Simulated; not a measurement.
# ErIn4RhRu, r2SCAN: a self-consistent calculation at fixed positions

Program: an electronic-structure code (development build), plane waves with its own PAW datasets. The cell is a crystal's, with a point defect. It was generated, and needn't be a real material.

## Input

Lengths are in Å, energies in eV and positions fractional. Keys for the starting density, mixing and convergence are left out.

```yaml
crystal:
  lattice:
    - [4.457108, 0.007474, 0.016102]
    - [0.007474, 4.478851, -0.004034]
    - [0.026252, -0.006577, 7.29624]
  atoms:
    - { symbol: Er, position: [0.023813, 0.923044, 0.040999] }
    - { symbol: In, position: [0.490073, 0.464413, 0.010754] }
    - { symbol: Rh, position: [0.475018, 0.013223, 0.303404] }
    - { symbol: In, position: [0.031236, 0.479578, 0.340926] }
    - { symbol: In, position: [0.453487, 0.97639, 0.697324] }
    - { symbol: In, position: [0.015405, 0.464747, 0.700608] }
    - { symbol: Ru, position: [0.068746, 0.92458, 0.467175] }
kpoints:
  mp_grid: { grid: [4, 4, 3], shift: [0.5, 0.0, 0.5] }
magnetization:
  spin_polarized: false
scf:
  occupations: { method: methfessel_paxton, width: 0.0164 }
  lower_state_search: standard
hamiltonian:
  pseudopotentials: { kind: paw }
  xc: r2scan
basis:
  ecutwfc: 500
```

## Result

- Free energy: -46847.8931 eV per cell, -6692.5562 eV per atom (its zero depends on the PAW datasets)
- Energy extrapolated to zero smearing: -46847.8927 eV per cell
- Valence electrons: 107
- k-points at the start of the run: 24
- Spin: not polarised

Electrons near each atom are the smooth valence density's integral over a sphere (radii in Å: Er 1.40, In 1.40, Rh 1.40, Ru 1.40). The spheres may overlap, only waves up to 11 Å⁻¹ are summed, and the values aren't ionic charges.

| Atom | Electrons |
|---|---|
| Er 1 | 20.09 |
| In 2 | 11.54 |
| Rh 3 | 16.46 |
| In 4 | 12.01 |
| In 5 | 11.65 |
| In 6 | 11.63 |
| Ru 7 | 15.88 |

Long-wave Fourier components of the smooth valence density, as its integral over the cell times exp(-iG·r), in electrons:

| h k l | d, Å | Re | Im |
|---|---|---|---|
| 0 0 1 | 7.296 | -1.97 | -11.4 |
| 0 1 0 | 4.479 | 21.3 | 8.79 |
| 1 0 0 | 4.457 | 15.7 | -16.4 |
| 0 1 -1 | 3.820 | -5.85 | 11.0 |
| 1 0 1 | 3.816 | -5.89 | 3.54 |
| 0 1 1 | 3.814 | -2.66 | -8.18 |
| 1 0 -1 | 3.791 | -2.37 | 5.47 |
| 0 0 2 | 3.648 | 5.87 | 0.55 |
| 1 1 0 | 3.165 | -2.15 | 2.89 |
| 1 -1 0 | 3.154 | -7.57 | -17.0 |
| 1 1 1 | 2.907 | 27.4 | 4.34 |
| 1 -1 1 | 2.902 | 18.8 | -5.57 |
| 1 1 -1 | 2.899 | 17.6 | 10.5 |
| 1 -1 -1 | 2.888 | 29.4 | -0.08 |

This state isn't known to be the ground state.
